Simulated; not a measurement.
# Ba2In4Ge2, HSE06: a self-consistent calculation at fixed positions

Program: an electronic-structure code (development build), plane waves with its own PAW datasets. The cell is a known structure type with other elements put in, at an estimated volume. It was generated, and needn't be a real material.

## Input

Lengths are in Å, energies in eV and positions fractional. Keys for the starting density, mixing and convergence are left out.

```yaml
crystal:
  lattice:
    - [4.446961, 0.0, 0.0]
    - [2.223481, -5.774629, 0.0]
    - [0.0, 0.0, -8.085384]
  atoms:
    - { symbol: Ba, position: [0.05421, 0.89158, 0.75] }
    - { symbol: Ba, position: [0.94579, 0.10842, 0.25] }
    - { symbol: In, position: [0.33619, 0.32762, 0.94503] }
    - { symbol: In, position: [0.66381, 0.67238, 0.44503] }
    - { symbol: In, position: [0.66381, 0.67238, 0.05497] }
    - { symbol: In, position: [0.33619, 0.32762, 0.55497] }
    - { symbol: Ge, position: [0.78136, 0.43728, 0.75] }
    - { symbol: Ge, position: [0.21864, 0.56272, 0.25] }
kpoints:
  mp_grid: { grid: [3, 2, 1], shift: [0, 0, 0] }
magnetization:
  spin_polarized: false
scf:
  occupations: { method: gaussian, width: 0.1486 }
hamiltonian:
  pseudopotentials: { kind: paw }
  xc: hse06
basis:
  ecutwfc: 420
```

## Result

The hybrid ran on the mesh above. Its free energy and density were then corrected to a 4×3×3 mesh, by adding the change that a PBE run showed between the two meshes.

- Free energy: -42909.0195 eV per cell, -5363.6274 eV per atom (its zero depends on the PAW datasets)
- Valence electrons: 100
- k-points at the start of the run: 4
- Spin: not polarised

Electrons near each atom are the smooth valence density's integral over a sphere (radii in Å: Ba 1.40, In 1.40, Ge 1.40). The spheres may overlap, only waves up to 11 Å⁻¹ are summed, and the values aren't ionic charges.

| Atom | Electrons |
|---|---|
| Ba 1 | 7.42 |
| Ba 2 | 7.42 |
| In 3 | 11.53 |
| In 4 | 11.53 |
| In 5 | 11.53 |
| In 6 | 11.53 |
| Ge 7 | 13.01 |
| Ge 8 | 13.01 |

Long-wave Fourier components of the smooth valence density, as its integral over the cell times exp(-iG·r), in electrons:

| h k l | d, Å | Re | Im |
|---|---|---|---|
| 0 1 0 | 5.775 | -32.4 | 0.00 |
| 0 1 1 | 4.699 | 13.5 | 0.00 |
| 0 1 -1 | 4.699 | -13.5 | 0.00 |
| 1 0 0 | 4.150 | -5.09 | 0.00 |
| 1 1 0 | 4.150 | -5.07 | 0.00 |
| 0 0 2 | 4.043 | -3.92 | 0.00 |
| 1 0 1 | 3.692 | -7.83 | 0.00 |
| 1 0 -1 | 3.692 | 7.83 | 0.00 |
| 1 1 1 | 3.692 | 7.83 | 0.00 |
| 1 1 -1 | 3.692 | -7.83 | 0.00 |
| 0 1 2 | 3.312 | 0.83 | 0.00 |
| 0 1 -2 | 3.312 | 0.83 | 0.00 |
| 1 2 0 | 2.911 | 22.0 | 0.00 |
| 1 -1 0 | 2.911 | 22.0 | 0.00 |

This state isn't known to be the ground state.
